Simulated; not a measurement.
# LiIrF6, a composed functional: a self-consistent calculation at fixed positions

Program: an electronic-structure code (development build), plane waves with its own PAW datasets. The cell is disordered. It was generated, and needn't be a real material.

## Input

Lengths are in Å, energies in eV and positions fractional. Keys for the starting density, mixing and convergence are left out.

```yaml
crystal:
  lattice:
    - [4.817813, 0.28649, 0.811182]
    - [0.218383, 4.728024, 0.582926]
    - [0.574655, 0.363981, 4.977512]
  atoms:
    - { symbol: Li, position: [0.594532, 0.27303, 0.961747] }
    - { symbol: Ir, position: [0.196145, 0.426008, 0.543152] }
    - { symbol: F, position: [0.074843, 0.003868, 0.983254] }
    - { symbol: F, position: [0.706522, 0.146652, 0.437484] }
    - { symbol: F, position: [0.219904, 0.968974, 0.318182] }
    - { symbol: F, position: [0.924055, 0.908617, 0.688082] }
    - { symbol: F, position: [0.037225, 0.50545, 0.071822] }
    - { symbol: F, position: [0.379983, 0.878424, 0.660135] }
kpoints:
  mp_grid: { grid: [4, 4, 4], shift: [0.0, 0.5, 0.0] }
magnetization:
  spin_polarized: false
scf:
  occupations: { method: fermi_dirac, width: 0.012 }
  lower_state_search: "off"
hamiltonian:
  pseudopotentials: { kind: paw }
  xc: { exchange: { rpbe: 0.48, pbe: 0.52 }, correlation: vwn5 }
basis:
  ecutwfc: 420
```

## Result

- Free energy: -17135.9668 eV per cell, -2141.9958 eV per atom (its zero depends on the PAW datasets)
- Energy extrapolated to zero smearing: -17135.9625 eV per cell
- Valence electrons: 62
- k-points at the start of the run: 32
- Spin: not polarised

Electrons near each atom are the smooth valence density's integral over a sphere (radii in Å: Li 1.40, Ir 1.40, F 0.96). The spheres may overlap, only waves up to 11 Å⁻¹ are summed, and the values aren't ionic charges.

| Atom | Electrons |
|---|---|
| Li 1 | 2.20 |
| Ir 2 | 15.00 |
| F 3 | 6.46 |
| F 4 | 6.50 |
| F 5 | 6.50 |
| F 6 | 6.50 |
| F 7 | 6.54 |
| F 8 | 6.51 |

Long-wave Fourier components of the smooth valence density, as the integral over the cell of the density times exp(-iG·r), in electrons:

| h k l | d, Å | Re | Im |
|---|---|---|---|
| 0 0 1 | 4.750 | -12.9 | 4.86 |
| 1 0 0 | 4.685 | 14.9 | -16.9 |
| 0 1 0 | 4.662 | 7.78 | -3.93 |
| 1 0 1 | 3.887 | 6.93 | 5.59 |
| 0 1 1 | 3.656 | -4.96 | 5.61 |
| 1 1 0 | 3.430 | 0.90 | 6.33 |
| 1 1 1 | 3.332 | -0.59 | -7.74 |
| 1 -1 0 | 3.192 | -5.32 | 3.53 |
| 0 1 -1 | 3.074 | 4.73 | 1.21 |
| 1 0 -1 | 2.967 | 6.31 | 5.18 |
| 1 -1 1 | 2.729 | -1.54 | -5.66 |
| 1 -1 -1 | 2.576 | 7.95 | -15.0 |
| 1 1 -1 | 2.436 | 5.56 | -6.26 |
| 1 0 2 | 2.387 | -0.71 | -6.87 |

This state isn't known to be the ground state.
